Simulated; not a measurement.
# CaAl2Ge2, PBE: a self-consistent calculation at fixed positions

Program: an electronic-structure code (development build), plane waves with its own PAW datasets. The cell matches entry 8101147 of the Crystallography Open Database, at 1.014 times its volume per atom.

## Input

Lengths are in Å, energies in eV and positions fractional. Keys for the starting density, mixing and convergence are left out.

```yaml
crystal:
  lattice:
    - [4.195464, 0.0, 0.0]
    - [-2.097732, 3.633383, 0.0]
    - [0.0, 0.0, 7.210322]
  atoms:
    - { symbol: Ca, position: [0.0, 0.0, 0.0] }
    - { symbol: Al, position: [0.3333, 0.6667, 0.6293] }
    - { symbol: Al, position: [0.6667, 0.3333, 0.3707] }
    - { symbol: Ge, position: [0.3333, 0.6667, 0.26217] }
    - { symbol: Ge, position: [0.6667, 0.3333, 0.73783] }
kpoints:
  mp_grid: { grid: [5, 5, 3], shift: [0.0, 0.0, 0.5] }
magnetization:
  spin_polarized: false
scf:
  occupations: { method: fermi_dirac, width: 0.0124 }
  lower_state_search: "off"
hamiltonian:
  pseudopotentials: { kind: paw }
  xc: pbe
basis:
  ecutwfc: 420
```

## Result

- Free energy: -11483.7234 eV per cell, -2296.7447 eV per atom (its zero depends on the PAW datasets)
- Energy extrapolated to zero smearing: -11483.7225 eV per cell
- Valence electrons: 44
- k-points at the start of the run: 24
- Spin: not polarised

Electrons near each atom are the smooth valence density's integral over a sphere (radii in Å: Ca 1.40, Al 1.40, Ge 1.40). The spheres may overlap, only waves up to 11 Å⁻¹ are summed, and the values aren't ionic charges.

| Atom | Electrons |
|---|---|
| Ca 1 | 8.48 |
| Al 2 | 2.11 |
| Al 3 | 2.11 |
| Ge 4 | 13.21 |
| Ge 5 | 13.21 |

Long-wave Fourier components of the smooth valence density, as its integral over the cell times exp(-iG·r), in electrons:

| h k l | d, Å | Re | Im |
|---|---|---|---|
| 0 0 1 | 7.210 | 3.66 | 0.00 |
| 1 0 0 | 3.633 | -5.26 | 0.00 |
| 0 1 0 | 3.633 | -5.26 | 0.00 |
| 1 -1 0 | 3.633 | -5.27 | 0.00 |
| 0 0 2 | 3.605 | -14.9 | 0.00 |
| 0 1 1 | 3.245 | 23.9 | 0.00 |
| 0 1 -1 | 3.245 | -9.58 | 0.00 |
| 1 0 1 | 3.245 | -9.58 | 0.00 |
| 1 0 -1 | 3.245 | 23.9 | 0.00 |
| 1 -1 1 | 3.245 | 23.9 | 0.00 |
| 1 -1 -1 | 3.245 | -9.57 | 0.00 |
| 0 1 2 | 2.559 | 11.5 | 0.00 |
| 0 1 -2 | 2.559 | 15.6 | 0.00 |
| 1 0 2 | 2.559 | 15.6 | 0.00 |

This state isn't known to be the ground state.
